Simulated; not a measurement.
# ZnSm, PBE: a self-consistent calculation at fixed positions

Program: an electronic-structure code (development build), plane waves with its own PAW datasets. The cell is strained, with displaced atoms. It was generated, and needn't be a real material.

## Input

Lengths are in Å, energies in eV and positions fractional. Keys for the starting density, mixing and convergence are left out.

```yaml
crystal:
  lattice:
    - [3.645168, -0.141149, 0.04503]
    - [-0.141149, 3.551828, -0.0564]
    - [0.04503, -0.0564, 3.669906]
  atoms:
    - { symbol: Zn, position: [0.490611, 0.437913, 0.461671] }
    - { symbol: Sm, position: [0.951599, 0.0168, 0.99144] }
kpoints:
  mp_grid: { grid: [5, 5, 5], shift: [0.5, 0.0, 0.5] }
magnetization:
  spin_polarized: false
scf:
  occupations: { method: fermi_dirac }
  lower_state_search: "off"
hamiltonian:
  pseudopotentials: { kind: paw }
  xc: pbe
basis:
  ecutwfc: 420
```

## Result

- Free energy: -11559.5746 eV per cell, -5779.7873 eV per atom (its zero depends on the PAW datasets)
- Energy extrapolated to zero smearing: -11559.1925 eV per cell
- Valence electrons: 28
- k-points at the start of the run: 63
- Spin: not polarised

Electrons near each atom are the smooth valence density's integral over a sphere (radii in Å: Zn 1.40, Sm 1.40). The spheres may overlap, only waves up to 11 Å⁻¹ are summed, and the values aren't ionic charges.

| Atom | Electrons |
|---|---|
| Zn 1 | 11.27 |
| Sm 2 | 13.74 |

Long-wave Fourier components of the smooth valence density, as its integral over the cell times exp(-iG·r), in electrons:

| h k l | d, Å | Re | Im |
|---|---|---|---|
| 0 0 1 | 3.668 | 1.17 | -1.70 |
| 1 0 0 | 3.636 | 0.42 | 2.52 |
| 0 1 0 | 3.542 | 1.41 | -4.59 |
| 1 -1 0 | 2.642 | 14.3 | 0.47 |
| 1 0 1 | 2.612 | 14.4 | 4.91 |
| 0 1 -1 | 2.587 | 14.9 | -0.03 |
| 1 0 -1 | 2.553 | 14.5 | 0.42 |
| 0 1 1 | 2.511 | 13.2 | 4.07 |
| 1 1 0 | 2.444 | 13.4 | 4.57 |
| 1 -1 1 | 2.184 | -1.36 | 3.30 |
| 1 -1 -1 | 2.105 | -0.19 | 5.54 |
| 1 1 -1 | 2.039 | -0.95 | -0.55 |
| 1 1 1 | 2.029 | 0.24 | -2.74 |
| 0 0 2 | 1.834 | 9.51 | 3.19 |

This state isn't known to be the ground state.
